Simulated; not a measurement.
# Li2Yb2N4, r2SCAN with spin-orbit coupling: a self-consistent calculation at fixed positions

Program: an electronic-structure code (development build), plane waves with its own PAW datasets. The cell is a known structure type with other elements put in, at an estimated volume. It was generated, and needn't be a real material.

## Input

Lengths are in Å, energies in eV and positions fractional. Keys for the starting density, mixing and convergence are left out.

```yaml
crystal:
  lattice:
    - [0.0, 4.295089, 0.0]
    - [4.295089, 0.0, 0.0]
    - [2.147544, 2.147544, -5.401557]
  atoms:
    - { symbol: Li, position: [0.625, 0.375, 0.25] }
    - { symbol: Li, position: [0.375, 0.625, 0.75] }
    - { symbol: Yb, position: [0.875, 0.125, 0.75] }
    - { symbol: Yb, position: [0.125, 0.875, 0.25] }
    - { symbol: "N", position: [0.33425, 0.08425, 0.8315] }
    - { symbol: "N", position: [0.08425, 0.33425, 0.3315] }
    - { symbol: "N", position: [0.66575, 0.91575, 0.1685] }
    - { symbol: "N", position: [0.91575, 0.66575, 0.6685] }
kpoints:
  mp_grid: { grid: [5, 5, 4], shift: [0.5, 0.5, 0.5] }
magnetization:
  noncollinear: true
  spin_orbit: true
scf:
  occupations: { method: fermi_dirac }
hamiltonian:
  pseudopotentials: { kind: paw_fr }
  xc: r2scan
basis:
  ecutwfc: 500
```

## Result

- Free energy: -29517.0980 eV per cell, -3689.6373 eV per atom (its zero depends on the PAW datasets)
- Energy extrapolated to zero smearing: -29516.9619 eV per cell
- Valence electrons: 74
- k-points at the start of the run: 30
- Spin: spinor wavefunctions, with every site's spin moment under 0.01 μB

Electrons near each atom are the smooth valence density's integral over a sphere (radii in Å: Li 1.40, Yb 1.40, N 1.02). The spheres may overlap, only waves up to 11 Å⁻¹ are summed, and the values aren't ionic charges.

| Atom | Electrons |
|---|---|
| Li 1 | 3.02 |
| Li 2 | 3.02 |
| Yb 3 | 22.48 |
| Yb 4 | 22.48 |
| N 5 | 4.75 |
| N 6 | 4.75 |
| N 7 | 4.75 |
| N 8 | 4.75 |

Long-wave Fourier components of the smooth valence density, as its integral over the cell times exp(-iG·r), in electrons:

| h k l | d, Å | Re | Im |
|---|---|---|---|
| 0 1 0 | 3.991 | 26.5 | 0.00 |
| 0 1 1 | 3.991 | 26.5 | 0.00 |
| 1 0 0 | 3.991 | 26.5 | 0.00 |
| 1 0 1 | 3.991 | -26.5 | 0.00 |
| 0 1 2 | 2.760 | -13.0 | 0.00 |
| 0 1 -1 | 2.760 | -13.0 | 0.00 |
| 1 0 2 | 2.760 | -13.0 | 0.00 |
| 1 0 -1 | 2.760 | 13.0 | 0.00 |
| 0 0 2 | 2.701 | -40.7 | 0.00 |
| 1 1 0 | 2.647 | 22.9 | 0.00 |
| 1 1 2 | 2.647 | -22.9 | 0.00 |
| 1 -1 1 | 2.647 | -22.9 | 0.00 |
| 1 -1 -1 | 2.647 | 22.9 | 0.00 |
| 0 2 1 | 2.147 | 37.5 | 0.00 |

A later search on this cell and these settings reached a state 2.2 meV per atom lower, so the state above isn't the ground state.
